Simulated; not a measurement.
# Bi2CaC2O8Se, PBE: a self-consistent calculation at fixed positions

Program: an electronic-structure code (development build), plane waves with its own PAW datasets. The cell is a crystal's, with a point defect. It was generated, and needn't be a real material.

## Input

Lengths are in Å, energies in eV and positions fractional. Keys for the starting density, mixing and convergence are left out.

```yaml
crystal:
  lattice:
    - [0.040613, 4.09158, -0.061412]
    - [4.030822, 0.040599, 0.072255]
    - [1.827679, 2.242846, -11.685435]
  atoms:
    - { symbol: Bi, position: [0.69752, 0.68073, 0.611689] }
    - { symbol: Bi, position: [0.291087, 0.304916, 0.38953] }
    - { symbol: Ca, position: [0.483196, 0.496284, 0.006174] }
    - { symbol: C, position: [0.922186, 0.91062, 0.175611] }
    - { symbol: C, position: [0.046659, 0.081298, 0.826061] }
    - { symbol: O, position: [0.271217, 0.743354, 0.493455] }
    - { symbol: O, position: [0.742411, 0.249827, 0.513493] }
    - { symbol: O, position: [0.653796, 0.932861, 0.118287] }
    - { symbol: O, position: [0.259506, 0.980776, 0.10991] }
    - { symbol: O, position: [0.357215, 0.021818, 0.877767] }
    - { symbol: O, position: [0.733768, 0.068557, 0.877644] }
    - { symbol: O, position: [0.857163, 0.889866, 0.299677] }
    - { symbol: O, position: [0.149808, 0.096299, 0.678512] }
    - { symbol: Se, position: [0.950374, 0.36705, 0.19165] }
kpoints:
  mp_grid: { grid: [5, 5, 2], shift: [0.5, 0.0, 0.5] }
magnetization:
  spin_polarized: true
scf:
  occupations: { method: fermi_dirac }
hamiltonian:
  pseudopotentials: { kind: paw }
  xc: pbe
total_charge: -1
basis:
  ecutwfc: 420
```

## Result

- Free energy: -37094.8589 eV per cell, -2649.6328 eV per atom (its zero depends on the PAW datasets)
- Energy extrapolated to zero smearing: -37094.7926 eV per cell
- Valence electrons: 113
- k-points at the start of the run: 25
- Spin: collinear, with every site's spin moment under 0.01 μB

Electrons near each atom are the smooth valence density's integral over a sphere (radii in Å: Bi 1.40, Ca 1.40, C 1.06, O 0.95, Se 1.40). The spheres may overlap, only waves up to 11 Å⁻¹ are summed, and the values aren't ionic charges.

| Atom | Electrons |
|---|---|
| Bi 1 | 12.58 |
| Bi 2 | 12.60 |
| Ca 3 | 8.51 |
| C 4 | 4.97 |
| C 5 | 4.41 |
| O 6 | 5.59 |
| O 7 | 5.61 |
| O 8 | 5.86 |
| O 9 | 5.83 |
| O 10 | 5.75 |
| O 11 | 5.99 |
| O 12 | 5.75 |
| O 13 | 5.48 |
| Se 14 | 15.63 |

Long-wave Fourier components of the smooth valence density, as its integral over the cell times exp(-iG·r), in electrons:

| h k l | d, Å | Re | Im |
|---|---|---|---|
| 0 0 1 | 11.681 | -2.09 | -14.4 |
| 0 0 2 | 5.841 | 2.93 | -11.8 |
| 1 0 1 | 4.049 | -3.18 | -10.5 |
| 1 0 0 | 4.008 | 2.85 | 3.45 |
| 0 1 0 | 3.994 | 8.96 | -9.65 |
| 0 1 1 | 3.946 | 1.43 | 5.42 |
| 0 0 3 | 3.894 | -12.9 | 6.31 |
| 1 0 2 | 3.667 | -8.56 | -12.5 |
| 0 1 -1 | 3.632 | 16.5 | -10.8 |
| 1 0 -1 | 3.576 | -1.55 | 12.8 |
| 0 1 2 | 3.526 | 4.63 | 11.5 |
| 1 0 3 | 3.125 | -33.6 | 0.71 |
| 0 1 -2 | 3.107 | -18.1 | -0.22 |
| 1 0 -2 | 3.032 | -34.5 | 2.14 |

This state isn't known to be the ground state.
